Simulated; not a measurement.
# SnLuRh, a composed functional: a self-consistent calculation at fixed positions

Program: an electronic-structure code (development build), plane waves with its own PAW datasets. The cell is a known structure type with other elements put in, at an estimated volume. It was generated, and needn't be a real material.

## Input

Lengths are in Å, energies in eV and positions fractional. Keys for the starting density, mixing and convergence are left out.

```yaml
crystal:
  lattice:
    - [0.0, 3.15621, 3.15621]
    - [3.15621, 0.0, 3.15621]
    - [3.15621, 3.15621, 0.0]
  atoms:
    - { symbol: Sn, position: [0.0, 0.0, 0.0] }
    - { symbol: Lu, position: [0.5, 0.5, 0.5] }
    - { symbol: Rh, position: [0.25, 0.25, 0.25] }
kpoints:
  mp_grid: { grid: [5, 5, 5], shift: [0.0, 0.0, 0.0] }
magnetization:
  spin_polarized: false
scf:
  occupations: { method: fermi_dirac, width: 0.0157 }
  lower_state_search: "off"
hamiltonian:
  pseudopotentials: { kind: paw }
  xc: { exchange: { rpbe: 0.2, rpw86: 0.8 }, correlation: pbe }
basis:
  ecutwfc: 420
```

## Result

- Free energy: -27297.6250 eV per cell, -9099.2083 eV per atom (its zero depends on the PAW datasets)
- Energy extrapolated to zero smearing: -27297.6219 eV per cell
- Valence electrons: 56
- k-points at the start of the run: 10
- Spin: not polarised

Electrons near each atom are the smooth valence density's integral over a sphere (radii in Å: Sn 1.40, Lu 1.40, Rh 1.40). The spheres may overlap, only waves up to 11 Å⁻¹ are summed, and the values aren't ionic charges.

| Atom | Electrons |
|---|---|
| Sn 1 | 12.50 |
| Lu 2 | 23.09 |
| Rh 3 | 16.57 |

Long-wave Fourier components of the smooth valence density, as the integral over the cell of the density times exp(-iG·r), in electrons:

| h k l | d, Å | Re | Im |
|---|---|---|---|
| 0 0 1 | 3.644 | -9.52 | -12.4 |
| 0 1 0 | 3.644 | -9.52 | -12.4 |
| 1 0 0 | 3.644 | -9.52 | -12.4 |
| 1 1 1 | 3.644 | -9.52 | 12.4 |
| 0 1 1 | 3.156 | 15.0 | 0.00 |
| 1 0 1 | 3.156 | 15.0 | 0.00 |
| 1 1 0 | 3.156 | 15.0 | 0.00 |
| 0 1 -1 | 2.232 | 27.7 | 0.00 |
| 1 0 -1 | 2.232 | 27.7 | 0.00 |
| 1 1 2 | 2.232 | 27.7 | 0.00 |
| 1 2 1 | 2.232 | 27.7 | 0.00 |
| 1 -1 0 | 2.232 | 27.7 | 0.00 |
| 2 1 1 | 2.232 | 27.7 | 0.00 |
| 1 1 -1 | 1.903 | -7.05 | -6.07 |

This state isn't known to be the ground state.
